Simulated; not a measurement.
# Ge6ZrFe6, a composed functional: a self-consistent calculation at fixed positions

Program: an electronic-structure code (development build), plane waves with its own PAW datasets. The cell is a known structure type with other elements put in, at an estimated volume. It was generated, and needn't be a real material.

## Input

Lengths are in Å, energies in eV and positions fractional. Keys for the starting density, mixing and convergence are left out.

```yaml
crystal:
  lattice:
    - [2.531491, 4.384667, 0.0]
    - [-2.531491, 4.384667, 0.0]
    - [0.0, 0.0, 7.811058]
  atoms:
    - { symbol: Ge, position: [0.3333, 0.3334, 0.0] }
    - { symbol: Ge, position: [0.6666, 0.6667, 0.0] }
    - { symbol: Ge, position: [0.0, 0.0, 0.3418] }
    - { symbol: Ge, position: [0.0, 0.0, 0.6582] }
    - { symbol: Zr, position: [0.0, 0.0, 0.0] }
    - { symbol: Fe, position: [0.5, 0.5, 0.2491] }
    - { symbol: Fe, position: [0.5, 0.0, 0.2491] }
    - { symbol: Fe, position: [0.0, 0.5, 0.2491] }
    - { symbol: Fe, position: [0.0, 0.5, 0.7509] }
    - { symbol: Fe, position: [0.5, 0.0, 0.7509] }
    - { symbol: Fe, position: [0.5, 0.5, 0.7509] }
    - { symbol: Ge, position: [0.3333, 0.3334, 0.5] }
    - { symbol: Ge, position: [0.6666, 0.6667, 0.5] }
kpoints:
  mp_grid: { grid: [4, 4, 3], shift: [0.0, 0.0, 0.0] }
magnetization:
  spin_polarized: false
scf:
  occupations: { method: fermi_dirac, width: 0.1008 }
  lower_state_search: "off"
hamiltonian:
  pseudopotentials: { kind: paw }
  xc: { exchange: { pbe: 0.17, rpw86: 0.83 }, correlation: lda }
basis:
  ecutwfc: 420
```

## Result

- Free energy: -57574.0339 eV per cell, -4428.7718 eV per atom (its zero depends on the PAW datasets)
- Energy extrapolated to zero smearing: -57573.6823 eV per cell
- Valence electrons: 192
- k-points at the start of the run: 14
- Spin: not polarised

Electrons near each atom are the smooth valence density's integral over a sphere (radii in Å: Ge 1.40, Zr 1.40, Fe 1.40). The spheres may overlap, only waves up to 11 Å⁻¹ are summed, and the values aren't ionic charges.

| Atom | Electrons |
|---|---|
| Ge 1 | 13.49 |
| Ge 2 | 13.49 |
| Ge 3 | 13.22 |
| Ge 4 | 13.22 |
| Zr 5 | 10.13 |
| Fe 6 | 16.21 |
| Fe 7 | 16.21 |
| Fe 8 | 16.21 |
| Fe 9 | 16.21 |
| Fe 10 | 16.21 |
| Fe 11 | 16.21 |
| Ge 12 | 13.39 |
| Ge 13 | 13.39 |

Long-wave Fourier components of the smooth valence density, as its integral over the cell times exp(-iG·r), in electrons:

| h k l | d, Å | Re | Im |
|---|---|---|---|
| 0 0 1 | 7.811 | -3.12 | 0.00 |
| 0 1 0 | 4.385 | -18.8 | 0.01 |
| 1 0 0 | 4.385 | -18.8 | -0.01 |
| 1 1 0 | 4.385 | -18.8 | 0.00 |
| 0 0 2 | 3.905 | -35.6 | 0.00 |
| 0 1 1 | 3.824 | -4.55 | 0.00 |
| 0 1 -1 | 3.824 | -4.55 | 0.00 |
| 1 0 1 | 3.824 | -4.55 | 0.00 |
| 1 0 -1 | 3.824 | -4.55 | 0.00 |
| 1 1 1 | 3.824 | -4.55 | 0.00 |
| 1 1 -1 | 3.824 | -4.55 | 0.00 |
| 0 1 2 | 2.916 | 1.56 | 0.01 |
| 0 1 -2 | 2.916 | 1.56 | 0.01 |
| 1 0 2 | 2.916 | 1.56 | -0.01 |

This state isn't known to be the ground state.
